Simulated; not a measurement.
# Fe2Rb2S4, PBE with spin-orbit coupling: a self-consistent calculation at fixed positions

Program: an electronic-structure code (development build), plane waves with its own PAW datasets. The cell is strained, with displaced atoms. It was generated, and needn't be a real material.

## Input

Lengths are in Å, energies in eV and positions fractional. Keys for the starting density, mixing and convergence are left out.

```yaml
crystal:
  lattice:
    - [3.823469, 6.010634, 0.092164]
    - [3.710196, -5.940861, -0.154496]
    - [2.168414, -0.086387, -5.159636]
  atoms:
    - { symbol: Fe, position: [0.020887, 0.019088, 0.73602], spin: 4, spin_axis: [0.38739, -0.01543, -0.92179] }
    - { symbol: Fe, position: [0.009274, 0.97786, 0.249227], spin: -4, spin_axis: [0.38739, -0.01543, -0.92179] }
    - { symbol: Rb, position: [0.379153, 0.640771, 0.773971] }
    - { symbol: Rb, position: [0.651245, 0.346377, 0.247297] }
    - { symbol: S, position: [0.327564, 0.099609, 0.852306] }
    - { symbol: S, position: [0.909577, 0.688132, 0.600466] }
    - { symbol: S, position: [0.70768, 0.900987, 0.124727] }
    - { symbol: S, position: [0.108406, 0.297885, 0.383792] }
kpoints:
  mp_grid: { grid: [3, 3, 4], shift: [0.0, 0.5, 0.0] }
magnetization:
  noncollinear: true
  spin_orbit: true
scf:
  occupations: { method: fermi_dirac }
hamiltonian:
  pseudopotentials: { kind: paw_fr }
  xc: pbe
basis:
  ecutwfc: 420
```

## Result

- Free energy: -19111.4515 eV per cell, -2388.9314 eV per atom (its zero depends on the PAW datasets)
- Energy extrapolated to zero smearing: -19111.4427 eV per cell
- Valence electrons: 74
- k-points at the start of the run: 36
- Spin: spinor wavefunctions
- Total spin moment of the cell: about (0.0, 0.0, 0.0) μB

Electrons near each atom are the smooth valence density's integral over a sphere (radii in Å: Fe 1.40, Rb 1.40, S 1.32). The spheres may overlap, only waves up to 11 Å⁻¹ are summed, and the values aren't ionic charges. The spin moments are the program's own, under a smooth weight round each atom that overlaps its neighbours', so an atom can show some of a neighbour's spin and they needn't add up to the total.

| Atom | Electrons | Spin moment (x, y, z), μB |
|---|---|---|
| Fe 1 | 15.53 | 1.41, -1.34, -2.31 |
| Fe 2 | 15.54 | -1.41, 1.34, 2.31 |
| Rb 3 | 7.45 | 0.00, 0.00, 0.00 |
| Rb 4 | 7.45 | 0.00, 0.00, 0.00 |
| S 5 | 5.27 | 0.04, -0.03, -0.06 |
| S 6 | 5.30 | -0.04, 0.04, 0.07 |
| S 7 | 5.27 | -0.04, 0.03, 0.05 |
| S 8 | 5.34 | 0.03, -0.03, -0.06 |

Long-wave Fourier components of the smooth valence density, as its integral over the cell times exp(-iG·r), in electrons:

| h k l | d, Å | Re | Im |
|---|---|---|---|
| 1 0 0 | 6.075 | 23.9 | -1.89 |
| 1 -1 0 | 5.971 | 30.8 | -3.14 |
| 0 1 0 | 5.901 | 24.7 | -0.23 |
| 0 0 1 | 5.138 | -1.18 | -0.03 |
| 0 1 1 | 4.824 | -2.52 | 0.75 |
| 1 0 1 | 4.764 | 3.75 | -1.51 |
| 1 -1 -1 | 3.977 | 1.35 | 0.80 |
| 1 -1 1 | 3.817 | -4.43 | 1.96 |
| 1 1 1 | 3.605 | 5.61 | -0.20 |
| 2 -1 0 | 3.501 | 30.9 | -6.15 |
| 1 1 0 | 3.459 | 22.8 | -1.89 |
| 1 0 -1 | 3.412 | -17.4 | 1.79 |
| 1 -2 0 | 3.401 | 30.3 | -3.78 |
| 0 1 -1 | 3.329 | 8.80 | 0.82 |

This state isn't known to be the ground state.
